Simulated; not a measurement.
# Tl2Au2P2Se6, a composed functional: a self-consistent calculation at fixed positions

Program: an electronic-structure code (development build), plane waves with its own PAW datasets. The cell is disordered. It was generated, and needn't be a real material.

## Input

Lengths are in Å, energies in eV and positions fractional. Keys for the starting density, mixing and convergence are left out.

```yaml
crystal:
  lattice:
    - [7.715067, -0.082987, 0.650284]
    - [0.687611, 5.64912, 0.835062]
    - [0.585562, -1.017858, 7.200387]
  atoms:
    - { symbol: Tl, position: [0.818686, 0.347544, 0.789091] }
    - { symbol: Tl, position: [0.324382, 0.175578, 0.345733] }
    - { symbol: Au, position: [0.727605, 0.060221, 0.175274] }
    - { symbol: Au, position: [0.568876, 0.57843, 0.132759] }
    - { symbol: P, position: [0.074228, 0.685458, 0.733798] }
    - { symbol: P, position: [0.37514, 0.753439, 0.838602] }
    - { symbol: Se, position: [0.220221, 0.690035, 0.354789] }
    - { symbol: Se, position: [0.960566, 0.41996, 0.25021] }
    - { symbol: Se, position: [0.924076, 0.999439, 0.481093] }
    - { symbol: Se, position: [0.628095, 0.657125, 0.509091] }
    - { symbol: Se, position: [0.714766, 0.868931, 0.817842] }
    - { symbol: Se, position: [0.250764, 0.305893, 0.935877] }
kpoints:
  mp_grid: { grid: [3, 3, 3], shift: [0.0, 0.5, 0.0] }
magnetization:
  spin_polarized: false
scf:
  occupations: { method: cold, width: 0.0888 }
  lower_state_search: "off"
hamiltonian:
  pseudopotentials: { kind: paw }
  xc: { exchange: pbe, correlation: lyp }
basis:
  ecutwfc: 420
```

## Result

- Free energy: -83450.2378 eV per cell, -6954.1865 eV per atom (its zero depends on the PAW datasets)
- Energy extrapolated to zero smearing: -83450.2354 eV per cell
- Valence electrons: 170
- k-points at the start of the run: 14
- Spin: not polarised

Electrons near each atom are the smooth valence density's integral over a sphere (radii in Å: Tl 1.40, Au 1.40, P 1.39, Se 1.40). The spheres may overlap, only waves up to 11 Å⁻¹ are summed, and the values aren't ionic charges.

| Atom | Electrons |
|---|---|
| Tl 1 | 11.26 |
| Tl 2 | 11.20 |
| Au 3 | 17.64 |
| Au 4 | 17.65 |
| P 5 | 4.00 |
| P 6 | 3.95 |
| Se 7 | 14.77 |
| Se 8 | 14.68 |
| Se 9 | 14.80 |
| Se 10 | 14.74 |
| Se 11 | 14.84 |
| Se 12 | 14.69 |

Long-wave Fourier components of the smooth valence density, as its integral over the cell times exp(-iG·r), in electrons:

| h k l | d, Å | Re | Im |
|---|---|---|---|
| 1 0 0 | 7.582 | -1.18 | 26.2 |
| 0 0 1 | 7.196 | -1.18 | -27.1 |
| 0 1 0 | 5.710 | -8.43 | 5.86 |
| 1 0 1 | 5.707 | -22.5 | 4.77 |
| 1 1 0 | 4.849 | -3.21 | -2.41 |
| 1 0 -1 | 4.839 | -6.29 | 1.37 |
| 0 1 -1 | 4.482 | -3.76 | -26.6 |
| 0 1 1 | 4.464 | -15.1 | -12.3 |
| 1 -1 0 | 4.319 | 18.0 | 33.9 |
| 1 1 1 | 4.224 | -15.0 | -6.77 |
| 1 -1 1 | 3.872 | 0.47 | 21.4 |
| 1 1 -1 | 3.845 | -16.7 | 15.8 |
| 2 0 0 | 3.791 | -30.8 | -6.72 |
| 2 0 1 | 3.607 | -16.8 | -18.3 |

This state isn't known to be the ground state.
